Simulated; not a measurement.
# Ni2P2Br6, r2SCANh: a self-consistent calculation at fixed positions

Program: an electronic-structure code (development build), plane waves with its own PAW datasets. The cell is a known structure type with other elements put in, at an estimated volume. It was generated, and needn't be a real material.

## Input

Lengths are in Å, energies in eV and positions fractional. Keys for the starting density, mixing and convergence are left out.

```yaml
crystal:
  lattice:
    - [3.436403, 5.952022, 0.0]
    - [-3.436403, 5.952022, 0.0]
    - [0.0, 0.0, 5.870443]
  atoms:
    - { symbol: Ni, position: [0.0, 0.0, 0.0] }
    - { symbol: Ni, position: [0.0, 0.0, 0.5] }
    - { symbol: P, position: [0.3333, 0.3334, 0.75] }
    - { symbol: P, position: [0.6666, 0.6667, 0.25] }
    - { symbol: Br, position: [0.157, 0.686, 0.25] }
    - { symbol: Br, position: [0.314, 0.843, 0.75] }
    - { symbol: Br, position: [0.157, 0.157, 0.25] }
    - { symbol: Br, position: [0.843, 0.314, 0.75] }
    - { symbol: Br, position: [0.686, 0.157, 0.25] }
    - { symbol: Br, position: [0.843, 0.843, 0.75] }
kpoints:
  mp_grid: { grid: [2, 2, 2], shift: [0, 0, 0] }
magnetization:
  spin_polarized: false
scf:
  occupations: { method: fermi_dirac }
hamiltonian:
  pseudopotentials: { kind: paw }
  xc: r2scanh
basis:
  ecutwfc: 500
```

## Result

The hybrid ran on the mesh above. Its free energy and density were then corrected to a 3×3×3 mesh, by adding the change that an r2SCAN run showed between the two meshes.

- Free energy: -29956.3094 eV per cell, -2995.6309 eV per atom (its zero depends on the PAW datasets)
- Valence electrons: 88
- k-points at the start of the run: 6
- Spin: not polarised

Electrons near each atom are the smooth valence density's integral over a sphere (radii in Å: Ni 1.38, P 1.39, Br 1.40). The spheres may overlap, only waves up to 11 Å⁻¹ are summed, and the values aren't ionic charges.

| Atom | Electrons |
|---|---|
| Ni 1 | 17.90 |
| Ni 2 | 17.90 |
| P 3 | 3.65 |
| P 4 | 3.65 |
| Br 5 | 6.10 |
| Br 6 | 6.10 |
| Br 7 | 6.10 |
| Br 8 | 6.10 |
| Br 9 | 6.10 |
| Br 10 | 6.10 |

Long-wave Fourier components of the smooth valence density, as its integral over the cell times exp(-iG·r), in electrons:

| h k l | d, Å | Re | Im |
|---|---|---|---|
| 1 0 0 | 5.952 | 37.1 | 0.00 |
| 0 1 0 | 5.952 | 37.1 | 0.00 |
| 1 1 0 | 5.952 | 37.2 | 0.00 |
| 0 1 1 | 4.180 | -1.73 | 0.00 |
| 0 1 -1 | 4.180 | 1.73 | 0.00 |
| 1 0 1 | 4.180 | -1.73 | 0.00 |
| 1 0 -1 | 4.180 | 1.73 | 0.00 |
| 1 1 1 | 4.180 | 1.73 | 0.00 |
| 1 1 -1 | 4.180 | -1.73 | 0.00 |
| 1 -1 0 | 3.436 | 26.0 | 0.00 |
| 1 2 0 | 3.436 | 26.0 | 0.00 |
| 2 1 0 | 3.436 | 26.0 | 0.00 |
| 2 0 0 | 2.976 | 17.3 | 0.00 |
| 0 2 0 | 2.976 | 17.3 | 0.00 |

This state isn't known to be the ground state.
